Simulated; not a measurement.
# Ce2B4Se8Cl2, r2SCAN: a self-consistent calculation at fixed positions

Program: an electronic-structure code (development build), plane waves with its own PAW datasets. The cell is a known structure type with other elements put in, at an estimated volume. It was generated, and needn't be a real material.

## Input

Lengths are in Å, energies in eV and positions fractional. Keys for the starting density, mixing and convergence are left out.

```yaml
crystal:
  lattice:
    - [5.095677, 0.0, 0.0]
    - [2.449064, 7.558974, 0.0]
    - [0.135989, 1.364514, 9.717261]
  atoms:
    - { symbol: Ce, position: [0.21114, 0.03249, 0.22181] }
    - { symbol: Ce, position: [0.78886, 0.96751, 0.77819] }
    - { symbol: B, position: [0.4408, 0.435, 0.1949] }
    - { symbol: B, position: [0.5592, 0.565, 0.8051] }
    - { symbol: Se, position: [0.8346, 0.8483, 0.0807] }
    - { symbol: Se, position: [0.1654, 0.1517, 0.9193] }
    - { symbol: Se, position: [0.6331, 0.2357, 0.2106] }
    - { symbol: Se, position: [0.3669, 0.7643, 0.7894] }
    - { symbol: Se, position: [0.5192, 0.6263, 0.1823] }
    - { symbol: Se, position: [0.4808, 0.3737, 0.8177] }
    - { symbol: B, position: [0.8354, 0.6489, 0.1497] }
    - { symbol: B, position: [0.1646, 0.3511, 0.8503] }
    - { symbol: Se, position: [0.097, 0.4624, 0.1772] }
    - { symbol: Se, position: [0.903, 0.5376, 0.8228] }
    - { symbol: Cl, position: [0.8532, 0.7973, 0.4572] }
    - { symbol: Cl, position: [0.1468, 0.2027, 0.5428] }
kpoints:
  mp_grid: { grid: [4, 3, 2], shift: [0.5, 0.0, 0.0] }
magnetization:
  spin_polarized: false
scf:
  occupations: { method: fermi_dirac }
  lower_state_search: standard
hamiltonian:
  pseudopotentials: { kind: paw }
  xc: r2scan
total_charge: -1
basis:
  ecutwfc: 500
```

## Result

- Free energy: -59786.2626 eV per cell, -3736.6414 eV per atom (its zero depends on the PAW datasets)
- Energy extrapolated to zero smearing: -59785.9456 eV per cell
- Valence electrons: 179
- k-points at the start of the run: 12
- Spin: not polarised

Electrons near each atom are the smooth valence density's integral over a sphere (radii in Å: Ce 1.40, B 1.15, Se 1.40, Cl 1.28). The spheres may overlap, only waves up to 11 Å⁻¹ are summed, and the values aren't ionic charges.

| Atom | Electrons |
|---|---|
| Ce 1 | 9.24 |
| Ce 2 | 9.24 |
| B 3 | 4.92 |
| B 4 | 4.92 |
| Se 5 | 15.70 |
| Se 6 | 15.70 |
| Se 7 | 15.78 |
| Se 8 | 15.78 |
| Se 9 | 16.06 |
| Se 10 | 16.06 |
| B 11 | 4.77 |
| B 12 | 4.77 |
| Se 13 | 16.10 |
| Se 14 | 16.10 |
| Cl 15 | 6.17 |
| Cl 16 | 6.17 |

Long-wave Fourier components of the smooth valence density, as its integral over the cell times exp(-iG·r), in electrons:

| h k l | d, Å | Re | Im |
|---|---|---|---|
| 0 0 1 | 9.717 | 56.6 | 0.00 |
| 0 1 0 | 7.486 | -14.7 | 0.00 |
| 0 1 1 | 6.374 | -12.0 | 0.00 |
| 0 1 -1 | 5.568 | -5.63 | 0.00 |
| 0 0 2 | 4.859 | -53.8 | 0.00 |
| 1 0 0 | 4.845 | -0.47 | 0.00 |
| 1 1 0 | 4.801 | -8.45 | 0.00 |
| 1 1 1 | 4.410 | 5.95 | 0.00 |
| 1 0 -1 | 4.389 | -8.80 | 0.00 |
| 0 1 2 | 4.362 | 37.7 | 0.00 |
| 1 0 1 | 4.285 | 9.99 | 0.00 |
| 1 1 -1 | 4.206 | -15.3 | 0.00 |
| 0 1 -2 | 3.839 | 15.4 | 0.00 |
| 0 2 0 | 3.743 | -6.03 | 0.00 |

This state isn't known to be the ground state.
